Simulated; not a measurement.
# BeRb2F6, Hartree-Fock: a self-consistent calculation at fixed positions

Program: an electronic-structure code (development build), plane waves with its own PAW datasets. The cell is a known structure type with other elements put in, at an estimated volume. It was generated, and needn't be a real material.

## Input

Lengths are in Å, energies in eV and positions fractional. Keys for the starting density, mixing and convergence are left out.

```yaml
crystal:
  lattice:
    - [0.0, 4.242197, 4.242197]
    - [4.242197, 0.0, 4.242197]
    - [4.242197, 4.242197, 0.0]
  atoms:
    - { symbol: Be, position: [0.0, 0.0, 0.0] }
    - { symbol: Rb, position: [0.25, 0.25, 0.25] }
    - { symbol: Rb, position: [0.75, 0.75, 0.75] }
    - { symbol: F, position: [0.798, 0.202, 0.202] }
    - { symbol: F, position: [0.202, 0.798, 0.202] }
    - { symbol: F, position: [0.202, 0.798, 0.798] }
    - { symbol: F, position: [0.798, 0.202, 0.798] }
    - { symbol: F, position: [0.202, 0.202, 0.798] }
    - { symbol: F, position: [0.798, 0.798, 0.202] }
kpoints:
  mp_grid: { grid: [2, 2, 2], shift: [0, 0, 0] }
magnetization:
  spin_polarized: false
scf:
  occupations: { method: fermi_dirac }
hamiltonian:
  pseudopotentials: { kind: paw }
  xc: hf
basis:
  ecutwfc: 420
```

## Result

The hybrid ran on the mesh above. Its free energy and density were then corrected to a 4×4×4 mesh, by adding the change that a PBE run showed between the two meshes.

- Free energy: -11334.6967 eV per cell, -1259.4107 eV per atom (its zero depends on the PAW datasets)
- Valence electrons: 62
- k-points at the start of the run: 3
- Spin: not polarised

Electrons near each atom are the smooth valence density's integral over a sphere (radii in Å: Be 1.31, Rb 1.40, F 0.96). The spheres may overlap, only waves up to 11 Å⁻¹ are summed, and the values aren't ionic charges.

| Atom | Electrons |
|---|---|
| Be 1 | 4.33 |
| Rb 2 | 7.45 |
| Rb 3 | 7.45 |
| F 4 | 6.68 |
| F 5 | 6.68 |
| F 6 | 6.68 |
| F 7 | 6.68 |
| F 8 | 6.68 |
| F 9 | 6.68 |

Long-wave Fourier components of the smooth valence density, as its integral over the cell times exp(-iG·r), in electrons:

| h k l | d, Å | Re | Im |
|---|---|---|---|
| 0 0 1 | 4.899 | 12.5 | 0.00 |
| 0 1 0 | 4.899 | 12.5 | 0.00 |
| 1 0 0 | 4.899 | 12.5 | 0.00 |
| 1 1 1 | 4.899 | 12.5 | 0.00 |
| 0 1 1 | 4.242 | 3.95 | 0.00 |
| 1 0 1 | 4.242 | 3.95 | 0.00 |
| 1 1 0 | 4.242 | 3.95 | 0.00 |
| 0 1 -1 | 3.000 | 1.64 | 0.00 |
| 1 0 -1 | 3.000 | 1.64 | 0.00 |
| 1 1 2 | 3.000 | 1.64 | 0.00 |
| 1 2 1 | 3.000 | 1.64 | 0.00 |
| 1 -1 0 | 3.000 | 1.64 | 0.00 |
| 2 1 1 | 3.000 | 1.64 | 0.00 |
| 1 2 2 | 2.558 | -1.69 | 0.00 |

This state isn't known to be the ground state.
